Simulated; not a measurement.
# PdO2K2, a composed functional: a self-consistent calculation at fixed positions

Program: an electronic-structure code (development build), plane waves with its own PAW datasets. The cell is a known structure type with other elements put in, then strained and with its atoms displaced. It was generated, and needn't be a real material.

## Input

Lengths are in Å, energies in eV and positions fractional. Keys for the starting density, mixing and convergence are left out.

```yaml
crystal:
  lattice:
    - [0.085634, 3.772478, -0.14751]
    - [3.844066, 0.085634, -0.004108]
    - [1.972172, 2.191977, -6.912071]
  atoms:
    - { symbol: Pd, position: [0.990456, 0.004562, 0.982474] }
    - { symbol: O, position: [0.172021, 0.123027, 0.736329] }
    - { symbol: O, position: [0.831146, 0.871897, 0.279945] }
    - { symbol: K, position: [0.360598, 0.27346, 0.352032] }
    - { symbol: K, position: [0.695476, 0.694273, 0.647132] }
kpoints:
  mp_grid: { grid: [5, 5, 3], shift: [0.0, 0.5, 0.5] }
magnetization:
  spin_polarized: false
scf:
  occupations: { method: fermi_dirac }
  lower_state_search: "off"
hamiltonian:
  pseudopotentials: { kind: paw }
  xc: { exchange: r2scan, correlation: pbesol }
basis:
  ecutwfc: 500
```

## Result

- Free energy: -11223.4996 eV per cell, -2244.6999 eV per atom (its zero depends on the PAW datasets)
- Energy extrapolated to zero smearing: -11223.3703 eV per cell
- Valence electrons: 48
- k-points at the start of the run: 38
- Spin: not polarised

Electrons near each atom are the smooth valence density's integral over a sphere (radii in Å: Pd 1.40, O 0.95, K 1.40). The spheres may overlap, only waves up to 11 Å⁻¹ are summed, and the values aren't ionic charges.

| Atom | Electrons |
|---|---|
| Pd 1 | 17.83 |
| O 2 | 5.81 |
| O 3 | 5.60 |
| K 4 | 7.94 |
| K 5 | 7.91 |

Long-wave Fourier components of the smooth valence density, as the integral over the cell of the density times exp(-iG·r), in electrons:

| h k l | d, Å | Re | Im |
|---|---|---|---|
| 0 0 1 | 6.821 | 5.37 | 1.75 |
| 1 0 1 | 3.700 | 16.5 | 2.53 |
| 0 1 0 | 3.698 | 17.5 | -0.52 |
| 0 1 1 | 3.697 | 11.9 | 0.05 |
| 1 0 0 | 3.556 | 12.0 | 1.77 |
| 0 0 2 | 3.410 | -0.17 | 3.77 |
| 1 0 2 | 3.015 | 14.5 | 2.23 |
| 0 1 -1 | 2.935 | 13.2 | -1.14 |
| 0 1 2 | 2.934 | 13.2 | 3.86 |
| 1 0 -1 | 2.794 | 12.1 | -2.51 |
| 1 1 1 | 2.750 | 28.1 | 0.46 |
| 1 -1 0 | 2.629 | 26.2 | -1.62 |
| 1 1 2 | 2.602 | 5.77 | 2.81 |
| 1 1 0 | 2.502 | 1.42 | 0.73 |

This state isn't known to be the ground state.
